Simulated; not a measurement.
# Ir2Ge6Cr2, PBE0: a self-consistent calculation at fixed positions

Program: an electronic-structure code (development build), plane waves with its own PAW datasets. The cell is a known structure type with other elements put in, at an estimated volume. It was generated, and needn't be a real material.

## Input

Lengths are in Å, energies in eV and positions fractional. Keys for the starting density, mixing and convergence are left out.

```yaml
crystal:
  lattice:
    - [5.745146, 0.0, 0.0]
    - [-2.872573, 4.975444, 0.0]
    - [0.0, 0.0, 5.337217]
  atoms:
    - { symbol: Ir, position: [0.3333, 0.6667, 0.75] }
    - { symbol: Ir, position: [0.6666, 0.3333, 0.25] }
    - { symbol: Ge, position: [0.19322, 0.3864, 0.25] }
    - { symbol: Ge, position: [0.80682, 0.19322, 0.75] }
    - { symbol: Ge, position: [0.6136, 0.80682, 0.25] }
    - { symbol: Ge, position: [0.80678, 0.6136, 0.75] }
    - { symbol: Ge, position: [0.19318, 0.80678, 0.25] }
    - { symbol: Ge, position: [0.3864, 0.19318, 0.75] }
    - { symbol: Cr, position: [0.0, 0.0, 0.0] }
    - { symbol: Cr, position: [0.0, 0.0, 0.5] }
kpoints:
  mp_grid: { grid: [2, 2, 2], shift: [0, 0, 0] }
magnetization:
  spin_polarized: false
scf:
  occupations: { method: gaussian, width: 0.0848 }
hamiltonian:
  pseudopotentials: { kind: paw }
  xc: pbe0
basis:
  ecutwfc: 420
```

## Result

The hybrid ran on the mesh above. Its free energy and density were then corrected to a 4×4×4 mesh, by adding the change that a PBE run showed between the two meshes.

- Free energy: -56386.6916 eV per cell, -5638.6692 eV per atom (its zero depends on the PAW datasets)
- Valence electrons: 146
- k-points at the start of the run: 8
- Spin: not polarised

Electrons near each atom are the smooth valence density's integral over a sphere (radii in Å: Ir 1.40, Ge 1.40, Cr 1.40). The spheres may overlap, only waves up to 11 Å⁻¹ are summed, and the values aren't ionic charges.

| Atom | Electrons |
|---|---|
| Ir 1 | 15.79 |
| Ir 2 | 15.79 |
| Ge 3 | 13.26 |
| Ge 4 | 13.26 |
| Ge 5 | 13.26 |
| Ge 6 | 13.26 |
| Ge 7 | 13.26 |
| Ge 8 | 13.26 |
| Cr 9 | 14.13 |
| Cr 10 | 14.13 |

Long-wave Fourier components of the smooth valence density, as its integral over the cell times exp(-iG·r), in electrons:

| h k l | d, Å | Re | Im |
|---|---|---|---|
| 0 1 0 | 4.975 | 8.70 | 0.00 |
| 1 0 0 | 4.975 | 8.69 | -0.01 |
| 1 -1 0 | 4.975 | 8.69 | -0.01 |
| 0 1 1 | 3.639 | 5.57 | 0.01 |
| 0 1 -1 | 3.639 | -5.57 | -0.01 |
| 1 0 1 | 3.639 | -5.56 | 0.01 |
| 1 0 -1 | 3.639 | 5.56 | -0.01 |
| 1 -1 1 | 3.639 | 5.57 | 0.00 |
| 1 -1 -1 | 3.639 | -5.57 | 0.00 |
| 1 1 0 | 2.873 | 23.3 | 0.01 |
| 1 -2 0 | 2.873 | 23.3 | 0.01 |
| 2 -1 0 | 2.873 | 23.3 | 0.01 |
| 0 0 2 | 2.669 | -54.1 | 0.00 |
| 0 2 0 | 2.488 | -15.1 | -0.01 |

This state isn't known to be the ground state.
